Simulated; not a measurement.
# ZrBa2Cu2S5, a composed functional: a self-consistent calculation at fixed positions

Program: an electronic-structure code (development build), plane waves with its own PAW datasets. The cell is a known structure type with other elements put in, then strained and with its atoms displaced. It was generated, and needn't be a real material.

## Input

Lengths are in Å, energies in eV and positions fractional. Keys for the starting density, mixing and convergence are left out.

```yaml
crystal:
  lattice:
    - [0.114386, 4.048227, 0.086071]
    - [6.583482, -1.835667, -0.028354]
    - [-2.601248, 1.773199, -8.217061]
  atoms:
    - { symbol: Zr, position: [0.962782, 0.038703, 0.013879] }
    - { symbol: Ba, position: [0.239696, 0.665497, 0.308002] }
    - { symbol: Ba, position: [0.819307, 0.329975, 0.700123] }
    - { symbol: Cu, position: [0.562547, 0.809289, 0.694328] }
    - { symbol: Cu, position: [0.440452, 0.191143, 0.286188] }
    - { symbol: S, position: [0.145407, 0.968783, 0.676963] }
    - { symbol: S, position: [0.910926, 0.028142, 0.296387] }
    - { symbol: S, position: [0.400455, 0.724063, 0.948534] }
    - { symbol: S, position: [0.561606, 0.305747, 0.064728] }
    - { symbol: S, position: [0.444511, 0.472031, 0.508631] }
kpoints:
  mp_grid: { grid: [3, 2, 1], shift: [0, 0, 0] }
magnetization:
  spin_polarized: false
scf:
  occupations: { method: cold, width: 0.0566 }
hamiltonian:
  pseudopotentials: { kind: paw }
  xc: { preset: r2scan0, exx: 0.205 }
basis:
  ecutwfc: 500
```

## Result

The hybrid ran on the mesh above. Its free energy and density were then corrected to a 5×3×3 mesh, by adding the change that an r2SCAN run showed between the two meshes.

- Free energy: -33926.8182 eV per cell, -3392.6818 eV per atom (its zero depends on the PAW datasets)
- Valence electrons: 100
- k-points at the start of the run: 4
- Spin: not polarised

Electrons near each atom are the smooth valence density's integral over a sphere (radii in Å: Zr 1.40, Ba 1.40, Cu 1.40, S 1.32). The spheres may overlap, only waves up to 11 Å⁻¹ are summed, and the values aren't ionic charges.

| Atom | Electrons |
|---|---|
| Zr 1 | 9.73 |
| Ba 2 | 7.36 |
| Ba 3 | 7.38 |
| Cu 4 | 18.74 |
| Cu 5 | 19.01 |
| S 6 | 5.46 |
| S 7 | 5.56 |
| S 8 | 5.35 |
| S 9 | 5.49 |
| S 10 | 5.57 |

Long-wave Fourier components of the smooth valence density, as its integral over the cell times exp(-iG·r), in electrons:

| h k l | d, Å | Re | Im |
|---|---|---|---|
| 0 0 1 | 8.249 | -4.75 | -1.79 |
| 0 1 0 | 6.313 | 17.3 | -2.96 |
| 0 1 -1 | 5.975 | 31.8 | -2.28 |
| 0 1 1 | 4.404 | -19.0 | -3.88 |
| 0 0 2 | 4.124 | -23.7 | -6.30 |
| 0 1 -2 | 4.072 | -15.8 | 3.43 |
| 1 0 0 | 3.911 | -24.9 | -1.58 |
| 1 -1 1 | 3.750 | -22.6 | -1.64 |
| 1 0 1 | 3.681 | -3.82 | 3.33 |
| 1 -1 0 | 3.664 | 3.88 | 4.47 |
| 1 0 -1 | 3.403 | 23.3 | 1.43 |
| 0 2 -1 | 3.306 | 30.7 | -4.12 |
| 1 -1 2 | 3.208 | 18.4 | 2.18 |
| 0 2 0 | 3.156 | -17.2 | -0.85 |

This state isn't known to be the ground state.
